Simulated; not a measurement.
# SnSe4Cu2Zn, a composed functional: a self-consistent calculation at fixed positions

Program: an electronic-structure code (development build), plane waves with its own PAW datasets. The cell is strained, with displaced atoms. It was generated, and needn't be a real material.

## Input

Lengths are in Å, energies in eV and positions fractional. Keys for the starting density, mixing and convergence are left out.

```yaml
crystal:
  lattice:
    - [-0.01485, 5.784443, -0.015632]
    - [5.889033, -0.01485, -0.016844]
    - [2.953878, 2.900376, -5.667898]
  atoms:
    - { symbol: Sn, position: [0.582621, 0.470749, 0.976137] }
    - { symbol: Se, position: [0.658352, 0.655643, 0.209016] }
    - { symbol: Se, position: [0.401034, 0.877356, 0.781787] }
    - { symbol: Se, position: [0.144707, 0.106583, 0.248026] }
    - { symbol: Se, position: [0.89866, 0.34511, 0.786105] }
    - { symbol: Cu, position: [0.753798, 0.324383, 0.448239] }
    - { symbol: Cu, position: [0.260691, 0.678896, 0.572736] }
    - { symbol: Zn, position: [0.103189, 0.064633, 0.920163] }
kpoints:
  mp_grid: { grid: [4, 4, 3], shift: [0.0, 0.0, 0.0] }
magnetization:
  spin_polarized: false
scf:
  occupations: { method: tetrahedron }
  lower_state_search: "off"
hamiltonian:
  pseudopotentials: { kind: paw }
  xc: { exchange: r2scan, correlation: pbesol }
basis:
  ecutwfc: 500
```

## Result

- Free energy: -44586.4800 eV per cell, -5573.3100 eV per atom (its zero depends on the PAW datasets)
- Valence electrons: 128
- k-points at the start of the run: 26
- Spin: not polarised

Electrons near each atom are the smooth valence density's integral over a sphere (radii in Å: Sn 1.40, Se 1.40, Cu 1.40, Zn 1.40). The spheres may overlap, only waves up to 11 Å⁻¹ are summed, and the values aren't ionic charges.

| Atom | Electrons |
|---|---|
| Sn 1 | 12.53 |
| Se 2 | 15.22 |
| Se 3 | 15.27 |
| Se 4 | 15.02 |
| Se 5 | 15.70 |
| Cu 6 | 18.36 |
| Cu 7 | 18.33 |
| Zn 8 | 11.66 |

Long-wave Fourier components of the smooth valence density, as its integral over the cell times exp(-iG·r), in electrons:

| h k l | d, Å | Re | Im |
|---|---|---|---|
| 0 0 1 | 5.652 | -1.71 | 8.57 |
| 0 1 1 | 5.235 | 4.57 | -1.82 |
| 0 1 0 | 5.210 | -11.3 | -4.84 |
| 1 0 1 | 5.161 | 12.2 | 2.60 |
| 1 0 0 | 5.138 | -1.32 | 0.07 |
| 1 -1 0 | 4.137 | -11.6 | -4.91 |
| 1 1 1 | 4.116 | -15.4 | -8.31 |
| 1 1 2 | 3.340 | 55.3 | 37.6 |
| 1 -1 -1 | 3.339 | 49.4 | 34.1 |
| 1 -1 1 | 3.338 | 25.5 | -47.8 |
| 1 1 0 | 3.315 | 33.8 | -57.3 |
| 0 1 2 | 3.182 | 9.59 | 2.79 |
| 0 1 -1 | 3.165 | 14.5 | -3.15 |
| 1 0 2 | 3.165 | -18.6 | 12.6 |

This state isn't known to be the ground state.
